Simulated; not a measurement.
# YBr6LiCs2, PBE: a self-consistent calculation at fixed positions

Program: an electronic-structure code (development build), plane waves with its own PAW datasets. The cell is a known structure type with other elements put in, at an estimated volume. It was generated, and needn't be a real material.

## Input

Lengths are in Å, energies in eV and positions fractional. Keys for the starting density, mixing and convergence are left out.

```yaml
crystal:
  lattice:
    - [0.0, 5.40129, 5.40129]
    - [5.40129, 0.0, 5.40129]
    - [5.40129, 5.40129, 0.0]
  atoms:
    - { symbol: "Y", position: [0.0, 0.0, 0.0] }
    - { symbol: Br, position: [0.74954, 0.25046, 0.25046] }
    - { symbol: Br, position: [0.25046, 0.74954, 0.25046] }
    - { symbol: Br, position: [0.25046, 0.74954, 0.74954] }
    - { symbol: Br, position: [0.74954, 0.25046, 0.74954] }
    - { symbol: Br, position: [0.25046, 0.25046, 0.74954] }
    - { symbol: Br, position: [0.74954, 0.74954, 0.25046] }
    - { symbol: Li, position: [0.5, 0.5, 0.5] }
    - { symbol: Cs, position: [0.25, 0.25, 0.25] }
    - { symbol: Cs, position: [0.75, 0.75, 0.75] }
kpoints:
  mp_grid: { grid: [3, 3, 3], shift: [0.0, 0.0, 0.0] }
magnetization:
  spin_polarized: false
scf:
  occupations: { method: gaussian, width: 0.0224 }
  lower_state_search: "off"
hamiltonian:
  pseudopotentials: { kind: paw }
  xc: pbe
basis:
  ecutwfc: 420
```

## Result

- Free energy: -32112.1354 eV per cell, -3211.2135 eV per atom (its zero depends on the PAW datasets)
- Energy extrapolated to zero smearing: -32112.1354 eV per cell
- Valence electrons: 74
- k-points at the start of the run: 4
- Spin: not polarised

Electrons near each atom are the smooth valence density's integral over a sphere (radii in Å: Y 1.40, Br 1.40, Li 1.40, Cs 1.40). The spheres may overlap, only waves up to 11 Å⁻¹ are summed, and the values aren't ionic charges.

| Atom | Electrons |
|---|---|
| Y 1 | 8.93 |
| Br 2 | 6.16 |
| Br 3 | 6.16 |
| Br 4 | 6.16 |
| Br 5 | 6.16 |
| Br 6 | 6.16 |
| Br 7 | 6.16 |
| Li 8 | 2.58 |
| Cs 9 | 6.69 |
| Cs 10 | 6.69 |

Long-wave Fourier components of the smooth valence density, as the integral over the cell of the density times exp(-iG·r), in electrons:

| h k l | d, Å | Re | Im |
|---|---|---|---|
| 0 0 1 | 6.237 | 6.23 | 0.00 |
| 0 1 0 | 6.237 | 6.23 | 0.00 |
| 1 0 0 | 6.237 | 6.23 | 0.00 |
| 1 1 1 | 6.237 | 6.23 | 0.00 |
| 0 1 1 | 5.401 | 9.12 | 0.00 |
| 1 0 1 | 5.401 | 9.12 | 0.00 |
| 1 1 0 | 5.401 | 9.12 | 0.00 |
| 0 1 -1 | 3.819 | 9.12 | 0.00 |
| 1 0 -1 | 3.819 | 9.12 | 0.00 |
| 1 1 2 | 3.819 | 9.12 | 0.00 |
| 1 2 1 | 3.819 | 9.12 | 0.00 |
| 1 -1 0 | 3.819 | 9.12 | 0.00 |
| 2 1 1 | 3.819 | 9.12 | 0.00 |
| 1 1 -1 | 3.257 | 3.83 | 0.00 |

This state isn't known to be the ground state.
